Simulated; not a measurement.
# Ba4Sb4Zn2, PBE: a self-consistent calculation at fixed positions

Program: an electronic-structure code (development build), plane waves with its own PAW datasets. The cell is strained, with displaced atoms. It was generated, and needn't be a real material.

## Input

Lengths are in Å, energies in eV and positions fractional. Keys for the starting density, mixing and convergence are left out.

```yaml
crystal:
  lattice:
    - [-0.129585, 0.107589, 6.947453]
    - [7.121689, -3.659523, 3.286563]
    - [7.173859, 3.507392, -3.549711]
  atoms:
    - { symbol: Ba, position: [0.322393, 0.063024, 0.640704] }
    - { symbol: Ba, position: [0.692811, 0.975125, 0.309802] }
    - { symbol: Ba, position: [0.15542, 0.689681, 0.051638] }
    - { symbol: Ba, position: [0.788251, 0.318996, 0.950665] }
    - { symbol: Sb, position: [0.28407, 0.817114, 0.409298] }
    - { symbol: Sb, position: [0.765952, 0.144045, 0.610995] }
    - { symbol: Sb, position: [0.229052, 0.415899, 0.808306] }
    - { symbol: Sb, position: [0.758968, 0.612929, 0.138317] }
    - { symbol: Zn, position: [0.206742, 0.515359, 0.455933] }
    - { symbol: Zn, position: [0.791431, 0.494132, 0.507289] }
kpoints:
  mp_grid: { grid: [4, 3, 3], shift: [0.0, 0.0, 0.5] }
magnetization:
  spin_polarized: false
scf:
  occupations: { method: methfessel_paxton, width: 0.2186 }
  lower_state_search: "off"
hamiltonian:
  pseudopotentials: { kind: paw }
  xc: pbe
basis:
  ecutwfc: 420
```

## Result

- Free energy: -56381.9448 eV per cell, -5638.1945 eV per atom (its zero depends on the PAW datasets)
- Energy extrapolated to zero smearing: -56381.9486 eV per cell
- Valence electrons: 124
- k-points at the start of the run: 19
- Spin: not polarised

Electrons near each atom are the smooth valence density's integral over a sphere (radii in Å: Ba 1.40, Sb 1.40, Zn 1.40). The spheres may overlap, only waves up to 11 Å⁻¹ are summed, and the values aren't ionic charges.

| Atom | Electrons |
|---|---|
| Ba 1 | 7.37 |
| Ba 2 | 7.36 |
| Ba 3 | 7.39 |
| Ba 4 | 7.38 |
| Sb 5 | 13.18 |
| Sb 6 | 13.16 |
| Sb 7 | 13.20 |
| Sb 8 | 13.18 |
| Zn 9 | 11.16 |
| Zn 10 | 11.06 |

Long-wave Fourier components of the smooth valence density, as its integral over the cell times exp(-iG·r), in electrons:

| h k l | d, Å | Re | Im |
|---|---|---|---|
| 0 1 1 | 7.143 | 21.4 | 2.17 |
| 0 1 0 | 6.534 | -21.2 | 2.72 |
| 0 0 1 | 6.427 | -22.7 | -0.11 |
| 1 0 -1 | 6.335 | -5.47 | 5.08 |
| 1 1 0 | 6.156 | 1.00 | 3.33 |
| 1 0 0 | 5.098 | 6.42 | 1.46 |
| 1 1 -1 | 4.947 | 1.31 | 0.18 |
| 1 -1 -1 | 4.233 | 29.0 | -7.46 |
| 1 0 -2 | 4.090 | -23.2 | 4.96 |
| 1 1 1 | 4.071 | -17.4 | 1.50 |
| 1 2 0 | 4.044 | 25.8 | -0.21 |
| 0 2 1 | 4.021 | -22.7 | 3.17 |
| 1 -1 -2 | 3.995 | -3.16 | -4.04 |
| 0 1 2 | 3.947 | -18.0 | -0.40 |

This state isn't known to be the ground state.
